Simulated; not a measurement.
# K, PBE: a self-consistent calculation at fixed positions

Program: an electronic-structure code (development build), plane waves with its own PAW datasets. The system is an isolated atom, molecule or cluster in a periodic box.

## Input

Lengths are in Å, energies in eV and positions fractional. Keys for the starting density, mixing and convergence are left out.

```yaml
crystal:
  lattice:
    - [5.393027, 0.0, 0.0]
    - [0.0, 8.788899, 0.0]
    - [0.0, 0.0, 8.034315]
  atoms:
    - { symbol: K, position: [0.597515, 0.314439, 0.058786] }
kpoints:
  mp_grid: { grid: [1, 1, 1], shift: [0.0, 0.0, 0.0] }
magnetization:
  spin_polarized: false
scf:
  occupations: { method: fermi_dirac }
  lower_state_search: "off"
hamiltonian:
  pseudopotentials: { kind: paw }
  xc: pbe
basis:
  ecutwfc: 420
```

## Result

- Free energy: -1537.5840 eV per cell, -1537.5840 eV per atom (its zero depends on the PAW datasets)
- Energy extrapolated to zero smearing: -1537.5147 eV per cell
- Valence electrons: 9
- k-points at the start of the run: 1
- Spin: not polarised

Electrons near each atom are the smooth valence density's integral over a sphere (radii in Å: K 1.40). The spheres may overlap, only waves up to 11 Å⁻¹ are summed, and the values aren't ionic charges.

| Atom | Electrons |
|---|---|
| K 1 | 7.78 |

Long-wave Fourier components of the smooth valence density, as its integral over the cell times exp(-iG·r), in electrons:

| h k l | d, Å | Re | Im |
|---|---|---|---|
| 0 1 0 | 8.789 | -3.18 | -7.42 |
| 0 0 1 | 8.034 | 7.36 | -2.85 |
| 0 1 1 | 5.930 | -5.11 | -5.22 |
| 0 1 -1 | 5.930 | -0.26 | -7.30 |
| 1 0 0 | 5.393 | -5.65 | 3.97 |
| 1 1 0 | 4.597 | 5.56 | 3.44 |
| 1 -1 0 | 4.597 | -1.35 | -6.40 |
| 1 0 1 | 4.478 | -3.59 | 5.38 |
| 1 0 -1 | 4.478 | -6.28 | 1.56 |
| 0 2 0 | 4.394 | -4.51 | 4.73 |
| 0 0 2 | 4.017 | 4.61 | -4.19 |
| 1 1 1 | 3.990 | 6.03 | 1.12 |
| 1 1 -1 | 3.990 | 3.70 | 4.89 |
| 1 -1 1 | 3.990 | -3.35 | -5.14 |

This state isn't known to be the ground state.
